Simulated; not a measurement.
# EuBeH3, PBE: a self-consistent calculation at fixed positions

Program: an electronic-structure code (development build), plane waves with its own PAW datasets. The cell is a known structure type with other elements put in, then strained and with its atoms displaced. It was generated, and needn't be a real material.

## Input

Lengths are in Å, energies in eV and positions fractional. Keys for the starting density, mixing and convergence are left out.

```yaml
crystal:
  lattice:
    - [3.490083, 0.003077, -0.026299]
    - [0.003077, 3.545545, -0.045735]
    - [-0.026299, -0.045735, 3.431007]
  atoms:
    - { symbol: Eu, position: [0.519933, 0.468189, 0.492348] }
    - { symbol: Be, position: [0.972323, 0.995873, 0.014698] }
    - { symbol: H, position: [0.994857, 0.004762, 0.546305] }
    - { symbol: H, position: [0.518688, 0.08339, 0.996838] }
    - { symbol: H, position: [0.969167, 0.452574, 0.977549] }
kpoints:
  mp_grid: { grid: [5, 5, 5], shift: [0.5, 0.0, 0.0] }
magnetization:
  spin_polarized: false
scf:
  occupations: { method: fermi_dirac }
  lower_state_search: "off"
hamiltonian:
  pseudopotentials: { kind: paw }
  xc: pbe
basis:
  ecutwfc: 420
```

## Result

- Free energy: -8901.1096 eV per cell, -1780.2219 eV per atom (its zero depends on the PAW datasets)
- Energy extrapolated to zero smearing: -8900.7789 eV per cell
- Valence electrons: 22
- k-points at the start of the run: 63
- Spin: not polarised

Electrons near each atom are the smooth valence density's integral over a sphere (radii in Å: Eu 1.40, Be 1.31, H 0.66). The spheres may overlap, only waves up to 11 Å⁻¹ are summed, and the values aren't ionic charges.

| Atom | Electrons |
|---|---|
| Eu 1 | 14.99 |
| Be 2 | 2.18 |
| H 3 | 0.67 |
| H 4 | 0.69 |
| H 5 | 0.67 |

Long-wave Fourier components of the smooth valence density, as its integral over the cell times exp(-iG·r), in electrons:

| h k l | d, Å | Re | Im |
|---|---|---|---|
| 0 1 0 | 3.545 | -9.32 | -2.87 |
| 1 0 0 | 3.490 | -9.32 | 1.83 |
| 0 0 1 | 3.430 | -9.21 | -0.27 |
| 0 1 -1 | 2.498 | 7.57 | 0.67 |
| 1 1 0 | 2.489 | 7.84 | 0.75 |
| 1 -1 0 | 2.485 | 7.28 | -2.62 |
| 1 0 -1 | 2.465 | 7.47 | -1.35 |
| 0 1 1 | 2.433 | 7.22 | 1.53 |
| 1 0 1 | 2.428 | 7.37 | -0.14 |
| 1 1 -1 | 2.043 | -7.26 | -0.15 |
| 1 -1 1 | 2.020 | -7.04 | 1.56 |
| 1 -1 -1 | 2.005 | -6.77 | 1.95 |
| 1 1 1 | 1.987 | -6.90 | -0.56 |
| 0 2 0 | 1.772 | 5.15 | 1.69 |

This state isn't known to be the ground state.
